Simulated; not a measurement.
# Ba2GeYO6, PBE: a self-consistent calculation at fixed positions

Program: an electronic-structure code (development build), plane waves with its own PAW datasets. The cell is a slab in vacuum. It was generated, and needn't be a real material.

## Input

Lengths are in Å, energies in eV and positions fractional. Keys for the starting density, mixing and convergence are left out.

```yaml
crystal:
  lattice:
    - [6.1701, 0.0, 0.0]
    - [0.180952, 8.354495, 0.0]
    - [0.0, 0.0, 13.765615]
  atoms:
    - { symbol: Ba, position: [0.596927, 0.382271, 0.070482] }
    - { symbol: Ba, position: [0.606336, 0.88979, 0.067192] }
    - { symbol: Ge, position: [0.135955, 0.121622, 0.052594] }
    - { symbol: "Y", position: [0.148918, 0.622125, 0.054639] }
    - { symbol: O, position: [0.357921, 0.100435, 0.156223] }
    - { symbol: O, position: [0.860317, 0.604723, 0.15325] }
    - { symbol: O, position: [0.366774, 0.618457, 0.173118] }
    - { symbol: O, position: [0.858693, 0.113031, 0.153621] }
    - { symbol: O, position: [0.13471, 0.379939, 0.048897] }
    - { symbol: O, position: [0.108081, 0.857682, 0.055265] }
kpoints:
  mp_grid: { grid: [3, 2, 1], shift: [0.0, 0.5, 0.0] }
magnetization:
  spin_polarized: false
scf:
  occupations: { method: fermi_dirac }
  lower_state_search: "off"
hamiltonian:
  pseudopotentials: { kind: paw }
  xc: pbe
basis:
  ecutwfc: 420
```

## Result

- Free energy: -23445.2965 eV per cell, -2344.5296 eV per atom (its zero depends on the PAW datasets)
- Energy extrapolated to zero smearing: -23445.1097 eV per cell
- Valence electrons: 81
- k-points at the start of the run: 3
- Spin: not polarised

Electrons near each atom are the smooth valence density's integral over a sphere (radii in Å: Ba 1.40, Ge 1.40, Y 1.40, O 0.95). The spheres may overlap, only waves up to 11 Å⁻¹ are summed, and the values aren't ionic charges.

| Atom | Electrons |
|---|---|
| Ba 1 | 7.33 |
| Ba 2 | 7.33 |
| Ge 3 | 12.74 |
| Y 4 | 9.51 |
| O 5 | 5.46 |
| O 6 | 5.40 |
| O 7 | 5.45 |
| O 8 | 5.37 |
| O 9 | 5.58 |
| O 10 | 5.58 |

Long-wave Fourier components of the smooth valence density, as its integral over the cell times exp(-iG·r), in electrons:

| h k l | d, Å | Re | Im |
|---|---|---|---|
| 0 0 1 | 13.766 | 63.5 | -40.2 |
| 0 1 0 | 8.354 | 2.37 | -1.79 |
| 0 1 1 | 7.142 | 2.62 | -2.84 |
| 0 1 -1 | 7.142 | 2.67 | -1.72 |
| 0 0 2 | 6.883 | 26.5 | -53.7 |
| 1 0 0 | 6.169 | 10.1 | -15.7 |
| 1 0 1 | 5.629 | 5.97 | -16.4 |
| 1 0 -1 | 5.629 | 15.0 | -12.7 |
| 0 1 2 | 5.312 | 1.43 | -4.73 |
| 0 1 -2 | 5.312 | 3.81 | -0.80 |
| 1 1 0 | 5.015 | 0.53 | -2.66 |
| 1 -1 0 | 4.912 | 3.49 | 0.27 |
| 1 1 1 | 4.712 | -1.51 | -3.17 |
| 1 1 -1 | 4.712 | 1.00 | -1.28 |

This state isn't known to be the ground state.
